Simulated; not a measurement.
# InSbTeSe2, BLYP: a self-consistent calculation at fixed positions

Program: an electronic-structure code (development build), plane waves with its own PAW datasets. The cell is a crystal's, with a point defect. It was generated, and needn't be a real material.

## Input

Lengths are in Å, energies in eV and positions fractional. Keys for the starting density, mixing and convergence are left out.

```yaml
crystal:
  lattice:
    - [2.08329, 3.634243, -0.000384]
    - [-2.10117, 3.644566, 0.003377]
    - [-0.003032, -2.422137, 10.007477]
  atoms:
    - { symbol: In, position: [0.346373, 0.393182, 0.162603] }
    - { symbol: Sb, position: [0.596517, 0.576506, 0.801512] }
    - { symbol: Te, position: [0.232688, 0.191431, 0.626279] }
    - { symbol: Se, position: [0.807265, 0.787064, 0.345518] }
    - { symbol: Se, position: [0.033768, 0.976185, 0.995666] }
kpoints:
  mp_grid: { grid: [5, 5, 2], shift: [0.5, 0.5, 0.0] }
magnetization:
  spin_polarized: false
scf:
  occupations: { method: fermi_dirac }
  lower_state_search: "off"
hamiltonian:
  pseudopotentials: { kind: paw }
  xc: blyp
basis:
  ecutwfc: 420
```

## Result

- Free energy: -30073.6726 eV per cell, -6014.7345 eV per atom (its zero depends on the PAW datasets)
- Energy extrapolated to zero smearing: -30073.6592 eV per cell
- Valence electrons: 76
- k-points at the start of the run: 26
- Spin: not polarised

Electrons near each atom are the smooth valence density's integral over a sphere (radii in Å: In 1.40, Sb 1.40, Te 1.40, Se 1.40). The spheres may overlap, only waves up to 11 Å⁻¹ are summed, and the values aren't ionic charges.

| Atom | Electrons |
|---|---|
| In 1 | 11.24 |
| Sb 2 | 12.94 |
| Te 3 | 14.04 |
| Se 4 | 14.82 |
| Se 5 | 14.98 |

Long-wave Fourier components of the smooth valence density, as its integral over the cell times exp(-iG·r), in electrons:

| h k l | d, Å | Re | Im |
|---|---|---|---|
| 0 0 1 | 10.008 | 6.90 | 1.37 |
| 0 0 2 | 5.004 | -5.73 | -1.15 |
| 1 1 -1 | 3.613 | 0.70 | -6.11 |
| 0 1 0 | 3.610 | 2.95 | 2.80 |
| 1 0 0 | 3.594 | 4.06 | -3.28 |
| 1 1 0 | 3.538 | -3.39 | 0.69 |
| 0 1 -1 | 3.532 | -6.45 | 2.80 |
| 1 0 -1 | 3.520 | -2.12 | 2.66 |
| 0 0 3 | 3.336 | 14.3 | -0.68 |
| 0 1 1 | 3.274 | 8.90 | -1.07 |
| 1 1 -2 | 3.274 | 10.2 | -3.80 |
| 1 0 1 | 3.259 | 8.66 | -8.91 |
| 1 1 1 | 3.114 | 46.0 | 6.58 |
| 0 1 -2 | 3.107 | 45.2 | -3.32 |

This state isn't known to be the ground state.
